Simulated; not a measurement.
# Sb3Au, a composed functional: a self-consistent calculation at fixed positions

Program: an electronic-structure code (development build), plane waves with its own PAW datasets. The cell matches entry 1510290 of the Crystallography Open Database, at 1.022 times its volume per atom.

## Input

Lengths are in Å, energies in eV and positions fractional. Keys for the starting density, mixing and convergence are left out.

```yaml
crystal:
  lattice:
    - [-3.06205016, 3.06205016, 3.06205016]
    - [3.06205016, -3.06205016, 3.06205016]
    - [3.06205016, 3.06205016, -3.06205016]
  atoms:
    - { symbol: Sb, position: [0.0, 0.5, 0.5] }
    - { symbol: Sb, position: [0.5, 0.0, 0.5] }
    - { symbol: Sb, position: [0.5, 0.5, 0.0] }
    - { symbol: Au, position: [0.0, 0.0, 0.0] }
kpoints:
  mp_grid: { grid: [4, 4, 4], shift: [0.0, 0.0, 0.0] }
magnetization:
  spin_polarized: false
scf:
  occupations: { method: fermi_dirac }
  lower_state_search: "off"
hamiltonian:
  pseudopotentials: { kind: paw }
  xc:
    exchange: { pbe: { weight: 1.0, kappa: 0.565, mu: 0.1122 } }
    correlation: lyp
basis:
  ecutwfc: 420
```

## Result

- Free energy: -32099.2852 eV per cell, -8024.8213 eV per atom (its zero depends on the PAW datasets)
- Energy extrapolated to zero smearing: -32099.2157 eV per cell
- Valence electrons: 64
- k-points at the start of the run: 8
- Spin: not polarised

Electrons near each atom are the smooth valence density's integral over a sphere (radii in Å: Sb 1.40, Au 1.40). The spheres may overlap, only waves up to 11 Å⁻¹ are summed, and the values aren't ionic charges.

| Atom | Electrons |
|---|---|
| Sb 1 | 12.98 |
| Sb 2 | 12.98 |
| Sb 3 | 12.98 |
| Au 4 | 17.67 |

Long-wave Fourier components of the smooth valence density, as its integral over the cell times exp(-iG·r), in electrons:

| h k l | d, Å | Re | Im |
|---|---|---|---|
| 0 0 1 | 4.330 | 3.64 | 0.00 |
| 0 1 0 | 4.330 | 3.64 | 0.00 |
| 0 1 -1 | 4.330 | 3.64 | 0.00 |
| 1 0 0 | 4.330 | 3.64 | 0.00 |
| 1 0 -1 | 4.330 | 3.64 | 0.00 |
| 1 -1 0 | 4.330 | 3.64 | 0.00 |
| 1 1 -1 | 3.062 | 38.8 | 0.00 |
| 1 -1 1 | 3.062 | 38.8 | 0.00 |
| 1 -1 -1 | 3.062 | 38.8 | 0.00 |
| 0 1 -2 | 2.500 | 2.21 | 0.00 |
| 0 2 -1 | 2.500 | 2.21 | 0.00 |
| 1 0 1 | 2.500 | 2.21 | 0.00 |
| 1 1 0 | 2.500 | 2.21 | 0.00 |
| 1 -2 1 | 2.500 | 2.21 | 0.00 |

This state isn't known to be the ground state.
